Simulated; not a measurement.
# In8Ni2La2, r2SCAN: a self-consistent calculation at fixed positions

Program: an electronic-structure code (development build), plane waves with its own PAW datasets. The cell is strained, with displaced atoms. It was generated, and needn't be a real material.

## Input

Lengths are in Å, energies in eV and positions fractional. Keys for the starting density, mixing and convergence are left out.

```yaml
crystal:
  lattice:
    - [4.694575, -0.065004, -0.050794]
    - [2.469805, -8.432427, 0.0484]
    - [0.081834, 0.063082, -7.348471]
  atoms:
    - { symbol: In, position: [0.5163, 0.981773, 0.999965] }
    - { symbol: In, position: [0.504632, 0.010222, 0.497684] }
    - { symbol: Ni, position: [0.790938, 0.449271, 0.743306] }
    - { symbol: Ni, position: [0.224616, 0.534799, 0.252072] }
    - { symbol: In, position: [0.310699, 0.374738, 0.948942] }
    - { symbol: In, position: [0.684419, 0.623814, 0.440572] }
    - { symbol: In, position: [0.70703, 0.611609, 0.068184] }
    - { symbol: In, position: [0.292092, 0.380536, 0.560495] }
    - { symbol: La, position: [0.111347, 0.765151, 0.745272] }
    - { symbol: La, position: [0.892674, 0.230672, 0.245892] }
    - { symbol: In, position: [0.920383, 0.145391, 0.756919] }
    - { symbol: In, position: [0.07685, 0.852993, 0.254796] }
kpoints:
  mp_grid: { grid: [4, 2, 3], shift: [0.0, 0.5, 0.5] }
magnetization:
  spin_polarized: false
scf:
  occupations: { method: fermi_dirac, width: 0.0664 }
  lower_state_search: "off"
hamiltonian:
  pseudopotentials: { kind: paw }
  xc: r2scan
basis:
  ecutwfc: 500
```

## Result

- Free energy: -69119.8630 eV per cell, -5759.9886 eV per atom (its zero depends on the PAW datasets)
- Energy extrapolated to zero smearing: -69119.8408 eV per cell
- Valence electrons: 162
- k-points at the start of the run: 12
- Spin: not polarised

Electrons near each atom are the smooth valence density's integral over a sphere (radii in Å: In 1.40, Ni 1.38, La 1.40). The spheres may overlap, only waves up to 11 Å⁻¹ are summed, and the values aren't ionic charges.

| Atom | Electrons |
|---|---|
| In 1 | 11.42 |
| In 2 | 11.42 |
| Ni 3 | 17.57 |
| Ni 4 | 17.59 |
| In 5 | 11.53 |
| In 6 | 11.54 |
| In 7 | 11.54 |
| In 8 | 11.56 |
| La 9 | 8.14 |
| La 10 | 8.14 |
| In 11 | 11.50 |
| In 12 | 11.49 |

Long-wave Fourier components of the smooth valence density, as its integral over the cell times exp(-iG·r), in electrons:

| h k l | d, Å | Re | Im |
|---|---|---|---|
| 0 1 0 | 8.396 | -27.8 | -1.50 |
| 0 0 1 | 7.346 | -0.84 | -1.28 |
| 0 1 -1 | 5.578 | -20.5 | -1.19 |
| 0 1 1 | 5.481 | 21.9 | 0.97 |
| 1 1 0 | 4.553 | -6.71 | 0.67 |
| 1 0 0 | 4.486 | 1.50 | 0.88 |
| 0 2 0 | 4.198 | 30.8 | 3.38 |
| 1 1 1 | 3.900 | 17.9 | 0.16 |
| 1 0 1 | 3.874 | -18.4 | 2.93 |
| 1 1 -1 | 3.841 | -17.7 | -0.47 |
| 1 0 -1 | 3.785 | 18.7 | -0.69 |
| 0 2 -1 | 3.673 | 13.1 | 4.64 |
| 0 0 2 | 3.673 | -14.6 | -1.39 |
| 1 2 0 | 3.648 | 3.07 | 1.01 |

This state isn't known to be the ground state.
